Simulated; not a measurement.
# VF3K, a composed functional: a self-consistent calculation at fixed positions

Program: an electronic-structure code (development build), plane waves with its own PAW datasets. The cell is strained, with displaced atoms. It was generated, and needn't be a real material.

## Input

Lengths are in Å, energies in eV and positions fractional. Keys for the starting density, mixing and convergence are left out.

```yaml
crystal:
  lattice:
    - [4.075523, 0.037874, 0.10527]
    - [0.037874, 4.162541, -0.06511]
    - [0.10527, -0.06511, 3.960134]
  atoms:
    - { symbol: V, position: [0.539646, 0.475977, 0.501671] }
    - { symbol: F, position: [0.491507, 0.521601, 0.95356] }
    - { symbol: F, position: [0.985554, 0.505639, 0.490665] }
    - { symbol: F, position: [0.487866, 0.006324, 0.483036] }
    - { symbol: K, position: [0.042622, 0.984332, 0.002612] }
kpoints:
  mp_grid: { grid: [5, 4, 5], shift: [0.0, 0.0, 0.5] }
magnetization:
  spin_polarized: false
scf:
  occupations: { method: methfessel_paxton, width: 0.081 }
  lower_state_search: "off"
hamiltonian:
  pseudopotentials: { kind: paw }
  xc: { exchange: { rpw86: 0.86, rpbe: 0.14 }, correlation: lda }
basis:
  ecutwfc: 420
```

## Result

- Free energy: -7005.3387 eV per cell, -1401.0677 eV per atom (its zero depends on the PAW datasets)
- Energy extrapolated to zero smearing: -7005.3376 eV per cell
- Valence electrons: 43
- k-points at the start of the run: 51
- Spin: not polarised

Electrons near each atom are the smooth valence density's integral over a sphere (radii in Å: V 1.40, F 0.96, K 1.40). The spheres may overlap, only waves up to 11 Å⁻¹ are summed, and the values aren't ionic charges.

| Atom | Electrons |
|---|---|
| V 1 | 13.06 |
| F 2 | 6.81 |
| F 3 | 6.79 |
| F 4 | 6.76 |
| K 5 | 7.87 |

Long-wave Fourier components of the smooth valence density, as its integral over the cell times exp(-iG·r), in electrons:

| h k l | d, Å | Re | Im |
|---|---|---|---|
| 0 1 0 | 4.160 | -9.71 | -0.06 |
| 1 0 0 | 4.071 | -9.77 | 0.52 |
| 0 0 1 | 3.954 | -10.0 | 0.73 |
| 1 1 0 | 2.939 | 7.70 | -2.61 |
| 1 0 1 | 2.914 | 7.59 | -5.18 |
| 0 1 -1 | 2.914 | 8.12 | 4.45 |
| 1 -1 0 | 2.881 | 6.64 | -5.25 |
| 0 1 1 | 2.820 | 7.48 | 0.47 |
| 1 0 -1 | 2.764 | 7.14 | -2.14 |
| 1 -1 1 | 2.398 | 10.8 | 5.53 |
| 1 1 1 | 2.376 | 10.9 | 2.27 |
| 1 1 -1 | 2.342 | 10.6 | -2.04 |
| 1 -1 -1 | 2.265 | 10.8 | 1.22 |
| 0 2 0 | 2.080 | 21.3 | 0.67 |

This state isn't known to be the ground state.
